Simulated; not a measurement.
# SbYb2, PBE: a self-consistent calculation at fixed positions

Program: an electronic-structure code (development build), plane waves with its own PAW datasets. The system is an isolated atom, molecule or cluster in a periodic box.

## Input

Lengths are in Å, energies in eV and positions fractional. Keys for the starting density, mixing and convergence are left out.

```yaml
crystal:
  lattice:
    - [14.274703, 0.0, 0.0]
    - [0.0, 14.274703, 0.0]
    - [0.0, 0.0, 14.274703]
  atoms:
    - { symbol: Sb, position: [0.5, 0.5, 0.5] }
    - { symbol: Yb, position: [0.5, 0.317052887, 0.600819553], spin: 1 }
    - { symbol: Yb, position: [0.345779205, 0.644233564, 0.509055591], spin: 1 }
kpoints:
  mp_grid: { grid: [1, 1, 1], shift: [0.0, 0.0, 0.0] }
magnetization:
  spin_polarized: true
scf:
  occupations: { method: fermi_dirac }
hamiltonian:
  pseudopotentials: { kind: paw }
  xc: pbe
basis:
  ecutwfc: 420
```

## Result

- Free energy: -34070.8595 eV per cell, -11356.9532 eV per atom (its zero depends on the PAW datasets)
- Energy extrapolated to zero smearing: -34070.7274 eV per cell
- Valence electrons: 63
- k-points at the start of the run: 1
- Spin: collinear, with every site's spin moment under 0.01 μB

Electrons near each atom are the smooth valence density's integral over a sphere (radii in Å: Sb 1.40, Yb 1.40). The spheres may overlap, only waves up to 11 Å⁻¹ are summed, and the values aren't ionic charges.

| Atom | Electrons |
|---|---|
| Sb 1 | 13.04 |
| Yb 2 | 21.97 |
| Yb 3 | 21.96 |

Long-wave Fourier components of the smooth valence density, as its integral over the cell times exp(-iG·r), in electrons:

| h k l | d, Å | Re | Im |
|---|---|---|---|
| 0 0 1 | 14.275 | -56.9 | 15.0 |
| 0 1 0 | 14.275 | -38.9 | -2.90 |
| 1 0 0 | 14.275 | -51.4 | -19.1 |
| 0 1 1 | 10.094 | 47.3 | -7.44 |
| 0 1 -1 | 10.094 | 24.9 | 5.17 |
| 1 0 1 | 10.094 | 46.8 | 4.52 |
| 1 0 -1 | 10.094 | 44.7 | 32.9 |
| 1 1 0 | 10.094 | 46.5 | 22.1 |
| 1 -1 0 | 10.094 | 17.2 | 0.97 |
| 1 1 1 | 8.242 | -55.7 | -11.1 |
| 1 1 -1 | 8.242 | -31.6 | -24.4 |
| 1 -1 1 | 8.242 | -4.20 | 0.18 |
| 1 -1 -1 | 8.242 | -25.7 | -9.86 |
| 0 0 2 | 7.137 | 41.9 | -23.3 |

This state isn't known to be the ground state.
